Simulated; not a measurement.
# BiZr, r2SCAN: a self-consistent calculation at fixed positions

Program: an electronic-structure code (development build), plane waves with its own PAW datasets. The cell is a known structure type with other elements put in, then strained and with its atoms displaced. It was generated, and needn't be a real material.

## Input

Lengths are in Å, energies in eV and positions fractional. Keys for the starting density, mixing and convergence are left out.

```yaml
crystal:
  lattice:
    - [-0.011541, 2.96588, 2.946553]
    - [2.958085, -0.021114, 2.956126]
    - [2.962678, 2.980046, -0.025707]
  atoms:
    - { symbol: Bi, position: [0.01783, 0.031293, 0.013309] }
    - { symbol: Zr, position: [0.462693, 0.574159, 0.488382] }
kpoints:
  mp_grid: { grid: [5, 5, 5], shift: [0.5, 0.0, 0.0] }
magnetization:
  spin_polarized: false
scf:
  occupations: { method: fermi_dirac, width: 0.0579 }
  lower_state_search: "off"
hamiltonian:
  pseudopotentials: { kind: paw }
  xc: r2scan
basis:
  ecutwfc: 500
```

## Result

- Free energy: -16606.4212 eV per cell, -8303.2106 eV per atom (its zero depends on the PAW datasets)
- Energy extrapolated to zero smearing: -16606.4099 eV per cell
- Valence electrons: 27
- k-points at the start of the run: 63
- Spin: not polarised

Electrons near each atom are the smooth valence density's integral over a sphere (radii in Å: Bi 1.40, Zr 1.40). The spheres may overlap, only waves up to 11 Å⁻¹ are summed, and the values aren't ionic charges.

| Atom | Electrons |
|---|---|
| Bi 1 | 13.20 |
| Zr 2 | 9.97 |

Long-wave Fourier components of the smooth valence density, as its integral over the cell times exp(-iG·r), in electrons:

| h k l | d, Å | Re | Im |
|---|---|---|---|
| 0 0 1 | 3.448 | 2.33 | -1.27 |
| 0 1 0 | 3.441 | 2.89 | 1.29 |
| 1 0 0 | 3.426 | 2.44 | -2.61 |
| 1 1 1 | 3.408 | 1.71 | -2.41 |
| 1 0 1 | 2.983 | 13.2 | 0.27 |
| 0 1 1 | 2.966 | 12.8 | -4.37 |
| 1 1 0 | 2.964 | 13.0 | -3.69 |
| 0 1 -1 | 2.115 | 7.77 | -2.33 |
| 1 -1 0 | 2.106 | 7.42 | 2.65 |
| 1 0 -1 | 2.102 | 8.20 | 0.42 |
| 1 1 2 | 2.101 | 7.66 | -2.47 |
| 1 2 1 | 2.091 | 6.71 | -4.63 |
| 2 1 1 | 2.090 | 7.56 | -2.02 |
| 1 -1 1 | 1.803 | 1.61 | -1.76 |

This state isn't known to be the ground state.
